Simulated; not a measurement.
# F6MgPd, PBE: a self-consistent calculation at fixed positions

Program: an electronic-structure code (development build), plane waves with its own PAW datasets. The cell is strained, with displaced atoms. It was generated, and needn't be a real material.

## Input

Lengths are in Å, energies in eV and positions fractional. Keys for the starting density, mixing and convergence are left out.

```yaml
crystal:
  lattice:
    - [2.503148, 4.352118, -0.011327]
    - [-2.546008, 4.376864, -0.006065]
    - [0.009538, -2.918721, 4.638364]
  atoms:
    - { symbol: F, position: [0.23112, 0.615951, 0.763812] }
    - { symbol: F, position: [0.889408, 0.208164, 0.752594] }
    - { symbol: F, position: [0.63134, 0.898294, 0.749408] }
    - { symbol: F, position: [0.723949, 0.411726, 0.229158] }
    - { symbol: F, position: [0.109331, 0.732956, 0.224277] }
    - { symbol: F, position: [0.353967, 0.114894, 0.225248] }
    - { symbol: Mg, position: [0.480436, 0.491247, 0.479522] }
    - { symbol: Pd, position: [0.979898, 0.018442, 0.990646] }
kpoints:
  mp_grid: { grid: [4, 4, 4], shift: [0.0, 0.0, 0.5] }
magnetization:
  spin_polarized: false
scf:
  occupations: { method: fermi_dirac }
  lower_state_search: "off"
hamiltonian:
  pseudopotentials: { kind: paw }
  xc: pbe
basis:
  ecutwfc: 420
```

## Result

- Free energy: -13746.2580 eV per cell, -1718.2822 eV per atom (its zero depends on the PAW datasets)
- Energy extrapolated to zero smearing: -13746.2579 eV per cell
- Valence electrons: 70
- k-points at the start of the run: 32
- Spin: not polarised

Electrons near each atom are the smooth valence density's integral over a sphere (radii in Å: F 0.96, Mg 1.40, Pd 1.40). The spheres may overlap, only waves up to 11 Å⁻¹ are summed, and the values aren't ionic charges.

| Atom | Electrons |
|---|---|
| F 1 | 6.67 |
| F 2 | 6.81 |
| F 3 | 6.75 |
| F 4 | 6.68 |
| F 5 | 6.70 |
| F 6 | 6.75 |
| Mg 7 | 9.39 |
| Pd 8 | 18.45 |

Long-wave Fourier components of the smooth valence density, as its integral over the cell times exp(-iG·r), in electrons:

| h k l | d, Å | Re | Im |
|---|---|---|---|
| 0 0 1 | 4.633 | 9.74 | -0.12 |
| 0 1 0 | 4.185 | 6.41 | -1.31 |
| 1 1 -1 | 4.168 | 9.70 | -1.72 |
| 1 0 0 | 4.149 | 7.05 | 0.32 |
| 0 1 -1 | 3.711 | 22.7 | -5.81 |
| 1 0 -1 | 3.695 | 25.5 | -1.43 |
| 1 1 0 | 3.689 | 24.0 | 3.44 |
| 0 1 1 | 2.724 | 14.1 | 3.50 |
| 1 1 -2 | 2.724 | 14.4 | -3.66 |
| 1 0 1 | 2.710 | 12.6 | 3.78 |
| 1 2 -1 | 2.532 | -0.14 | -2.51 |
| 1 -1 0 | 2.525 | 4.77 | 2.48 |
| 2 1 -1 | 2.510 | 2.52 | 1.22 |
| 0 1 -2 | 2.348 | 2.51 | -0.73 |

This state isn't known to be the ground state.
